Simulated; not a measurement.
# Fe2Si2O6, r2SCAN: a self-consistent calculation at fixed positions

Program: an electronic-structure code (development build), plane waves with its own PAW datasets. The cell is a known structure type with other elements put in, at an estimated volume. It was generated, and needn't be a real material.

## Input

Lengths are in Å, energies in eV and positions fractional. Keys for the starting density, mixing and convergence are left out.

```yaml
crystal:
  lattice:
    - [4.876827, 0.0, 0.0]
    - [-2.438414, 4.22346, 0.0]
    - [0.0, -2.815636, 5.091193]
  atoms:
    - { symbol: Fe, position: [0.0, 0.0, 0.0] }
    - { symbol: Fe, position: [0.5, 0.0, 0.5] }
    - { symbol: Si, position: [0.25, 0.5, 0.75] }
    - { symbol: Si, position: [0.75, 0.5, 0.25] }
    - { symbol: O, position: [0.54838, 0.5, 0.75] }
    - { symbol: O, position: [0.25, 0.79838, 0.75] }
    - { symbol: O, position: [0.95162, 0.20162, 0.75] }
    - { symbol: O, position: [0.45162, 0.5, 0.25] }
    - { symbol: O, position: [0.75, 0.20162, 0.25] }
    - { symbol: O, position: [0.04838, 0.79838, 0.25] }
kpoints:
  mp_grid: { grid: [5, 5, 4], shift: [0.0, 0.5, 0.5] }
magnetization:
  spin_polarized: false
scf:
  occupations: { method: fermi_dirac }
  lower_state_search: "off"
hamiltonian:
  pseudopotentials: { kind: paw }
  xc: r2scan
basis:
  ecutwfc: 500
```

## Result

- Free energy: -13659.9624 eV per cell, -1365.9962 eV per atom (its zero depends on the PAW datasets)
- Energy extrapolated to zero smearing: -13659.9621 eV per cell
- Valence electrons: 76
- k-points at the start of the run: 30
- Spin: not polarised

Electrons near each atom are the smooth valence density's integral over a sphere (radii in Å: Fe 1.40, Si 1.40, O 0.95). The spheres may overlap, only waves up to 11 Å⁻¹ are summed, and the values aren't ionic charges.

| Atom | Electrons |
|---|---|
| Fe 1 | 15.46 |
| Fe 2 | 15.46 |
| Si 3 | 8.78 |
| Si 4 | 8.78 |
| O 5 | 5.97 |
| O 6 | 5.97 |
| O 7 | 5.97 |
| O 8 | 5.97 |
| O 9 | 5.97 |
| O 10 | 5.97 |

Long-wave Fourier components of the smooth valence density, as the integral over the cell of the density times exp(-iG·r), in electrons:

| h k l | d, Å | Re | Im |
|---|---|---|---|
| 0 1 0 | 3.696 | 18.1 | 0.00 |
| 1 0 -1 | 3.696 | 18.1 | 0.00 |
| 1 -1 1 | 3.696 | 18.1 | 0.00 |
| 0 1 -2 | 2.832 | 27.2 | 0.00 |
| 1 0 1 | 2.832 | 27.2 | 0.00 |
| 1 -1 -1 | 2.832 | 27.2 | 0.00 |
| 0 0 2 | 2.546 | -5.01 | 0.00 |
| 2 -1 0 | 2.438 | 9.63 | 0.00 |
| 1 1 -1 | 2.438 | 9.63 | 0.00 |
| 1 -2 1 | 2.438 | 9.63 | 0.00 |
| 2 -1 1 | 2.199 | -17.2 | 0.00 |
| 1 1 0 | 2.199 | 17.2 | 0.00 |
| 1 1 -2 | 2.199 | -17.2 | 0.00 |
| 1 -2 0 | 2.199 | -17.2 | 0.00 |

This state isn't known to be the ground state. Spin polarisation was switched off, and a magnetic state may lie much lower.
